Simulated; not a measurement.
# Li, PBE: a self-consistent calculation at fixed positions

Program: an electronic-structure code (development build), plane waves with its own PAW datasets. The system is an isolated atom, molecule or cluster in a periodic box.

## Input

Lengths are in Å, energies in eV and positions fractional. Keys for the starting density, mixing and convergence are left out.

```yaml
crystal:
  lattice:
    - [8.960818, 0.0, 0.0]
    - [0.0, 7.735308, 0.0]
    - [0.0, 0.0, 9.121508]
  atoms:
    - { symbol: Li, position: [0.939349, 0.45666, 0.621853] }
kpoints:
  mp_grid: { grid: [1, 1, 1], shift: [0.0, 0.0, 0.0] }
magnetization:
  spin_polarized: false
scf:
  occupations: { method: fermi_dirac }
  lower_state_search: "off"
hamiltonian:
  pseudopotentials: { kind: paw }
  xc: pbe
basis:
  ecutwfc: 420
```

## Result

- Free energy: -203.0329 eV per cell, -203.0329 eV per atom (its zero depends on the PAW datasets)
- Energy extrapolated to zero smearing: -202.9636 eV per cell
- Valence electrons: 3
- k-points at the start of the run: 1
- Spin: not polarised

Electrons near each atom are the smooth valence density's integral over a sphere (radii in Å: Li 1.40). The spheres may overlap, only waves up to 11 Å⁻¹ are summed, and the values aren't ionic charges.

| Atom | Electrons |
|---|---|
| Li 1 | 2.19 |

Long-wave Fourier components of the smooth valence density, as its integral over the cell times exp(-iG·r), in electrons:

| h k l | d, Å | Re | Im |
|---|---|---|---|
| 0 0 1 | 9.121 | -1.89 | 1.82 |
| 1 0 0 | 8.961 | 2.42 | 0.97 |
| 0 1 0 | 7.735 | -2.39 | -0.67 |
| 1 0 1 | 6.392 | -2.19 | 0.89 |
| 1 0 -1 | 6.392 | -0.97 | -2.16 |
| 0 1 1 | 5.900 | 2.01 | -1.08 |
| 0 1 -1 | 5.900 | 1.16 | 1.97 |
| 1 1 0 | 5.855 | -1.81 | -1.39 |
| 1 -1 0 | 5.855 | -2.26 | -0.25 |
| 1 1 1 | 4.928 | 2.13 | -0.24 |
| 1 1 -1 | 4.928 | 0.32 | 2.12 |
| 1 -1 1 | 4.928 | 1.70 | -1.31 |
| 1 -1 -1 | 4.928 | 1.37 | 1.64 |
| 0 0 2 | 4.561 | 0.08 | -2.10 |

This state isn't known to be the ground state.
